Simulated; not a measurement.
# Li4, HSE06: a self-consistent calculation at fixed positions

Program: an electronic-structure code (development build), plane waves with its own PAW datasets. The system is an isolated atom, molecule or cluster in a periodic box.

## Input

Lengths are in Å, energies in eV and positions fractional. Keys for the starting density, mixing and convergence are left out.

```yaml
crystal:
  lattice:
    - [20.437042, 0.0, 0.0]
    - [0.0, 20.437042, 0.0]
    - [0.0, 0.0, 20.437042]
  atoms:
    - { symbol: Li, position: [0.5, 0.5, 0.5] }
    - { symbol: Li, position: [0.605405724, 0.480958481, 0.459072125] }
    - { symbol: Li, position: [0.386908992, 0.480958481, 0.459072125] }
    - { symbol: Li, position: [0.281503268, 0.5, 0.5] }
kpoints:
  mp_grid: { grid: [1, 1, 1], shift: [0, 0, 0] }
magnetization:
  spin_polarized: false
scf:
  occupations: { method: cold, width: 0.1679 }
hamiltonian:
  pseudopotentials: { kind: paw }
  xc: hse06
basis:
  ecutwfc: 420
```

## Result

- Free energy: -814.1970 eV per cell, -203.5493 eV per atom (its zero depends on the PAW datasets)
- Valence electrons: 12
- k-points at the start of the run: 1
- Spin: not polarised

Electrons near each atom are the smooth valence density's integral over a sphere (radii in Å: Li 1.40). The spheres may overlap, only waves up to 11 Å⁻¹ are summed, and the values aren't ionic charges.

| Atom | Electrons |
|---|---|
| Li 1 | 2.42 |
| Li 2 | 2.34 |
| Li 3 | 2.42 |
| Li 4 | 2.34 |

Long-wave Fourier components of the smooth valence density, as its integral over the cell times exp(-iG·r), in electrons:

| h k l | d, Å | Re | Im |
|---|---|---|---|
| 0 0 1 | 20.437 | -11.6 | -1.49 |
| 0 1 0 | 20.437 | -11.7 | -0.70 |
| 1 0 0 | 20.437 | -8.20 | -3.04 |
| 0 1 1 | 14.451 | 11.1 | 2.12 |
| 0 1 -1 | 14.451 | 11.4 | -0.79 |
| 1 0 1 | 14.451 | 7.80 | 4.10 |
| 1 0 -1 | 14.451 | 7.98 | 1.84 |
| 1 1 0 | 14.451 | 7.95 | 3.50 |
| 1 -1 0 | 14.451 | 8.03 | 2.44 |
| 1 1 1 | 11.799 | -7.46 | -4.51 |
| 1 1 -1 | 11.799 | -7.85 | -2.31 |
| 1 -1 1 | 11.799 | -7.76 | -3.50 |
| 1 -1 -1 | 11.799 | -7.70 | -1.30 |
| 0 0 2 | 10.219 | 10.4 | 2.73 |

This state isn't known to be the ground state.
